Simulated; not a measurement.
# SrPt3Co2, r2SCAN0: a self-consistent calculation at fixed positions

Program: an electronic-structure code (development build), plane waves with its own PAW datasets. The cell is a known structure type with other elements put in, at an estimated volume. It was generated, and needn't be a real material.

## Input

Lengths are in Å, energies in eV and positions fractional. Keys for the starting density, mixing and convergence are left out.

```yaml
crystal:
  lattice:
    - [5.612655, 0.0, 0.0]
    - [-2.806327, 4.860706, 0.0]
    - [0.0, 0.0, 3.859351]
  atoms:
    - { symbol: Sr, position: [0.0, 0.0, 0.0] }
    - { symbol: Pt, position: [0.5, 0.0, 0.5] }
    - { symbol: Pt, position: [0.5, 0.5, 0.5] }
    - { symbol: Pt, position: [0.0, 0.5, 0.5] }
    - { symbol: Co, position: [0.66667, 0.33333, 0.0] }
    - { symbol: Co, position: [0.33333, 0.66667, 0.0] }
kpoints:
  mp_grid: { grid: [2, 2, 3], shift: [0, 0, 0] }
magnetization:
  spin_polarized: false
scf:
  occupations: { method: gaussian, width: 0.1169 }
hamiltonian:
  pseudopotentials: { kind: paw }
  xc: r2scan0
basis:
  ecutwfc: 500
```

## Result

The hybrid ran on the mesh above. Its free energy and density were then corrected to a 4×4×5 mesh, by adding the change that an r2SCAN run showed between the two meshes.

- Free energy: -51410.7327 eV per cell, -8568.4555 eV per atom (its zero depends on the PAW datasets)
- Valence electrons: 98
- k-points at the start of the run: 4
- Spin: not polarised

Electrons near each atom are the smooth valence density's integral over a sphere (radii in Å: Sr 1.40, Pt 1.40, Co 1.39). The spheres may overlap, only waves up to 11 Å⁻¹ are summed, and the values aren't ionic charges.

| Atom | Electrons |
|---|---|
| Sr 1 | 8.03 |
| Pt 2 | 17.15 |
| Pt 3 | 17.15 |
| Pt 4 | 17.15 |
| Co 5 | 16.86 |
| Co 6 | 16.86 |

Long-wave Fourier components of the smooth valence density, as its integral over the cell times exp(-iG·r), in electrons:

| h k l | d, Å | Re | Im |
|---|---|---|---|
| 1 0 0 | 4.861 | -22.7 | 0.00 |
| 0 1 0 | 4.861 | -22.7 | 0.00 |
| 1 -1 0 | 4.861 | -22.7 | 0.00 |
| 0 0 1 | 3.859 | -5.32 | 0.00 |
| 0 1 1 | 3.022 | 2.87 | 0.00 |
| 0 1 -1 | 3.022 | 2.87 | 0.00 |
| 1 0 1 | 3.022 | 2.87 | 0.00 |
| 1 0 -1 | 3.022 | 2.87 | 0.00 |
| 1 -1 1 | 3.022 | 2.87 | 0.00 |
| 1 -1 -1 | 3.022 | 2.87 | 0.00 |
| 1 1 0 | 2.806 | 18.2 | 0.00 |
| 2 -1 0 | 2.806 | 18.2 | 0.00 |
| 1 -2 0 | 2.806 | 18.2 | 0.00 |
| 2 0 0 | 2.430 | 18.0 | 0.00 |

This state isn't known to be the ground state.
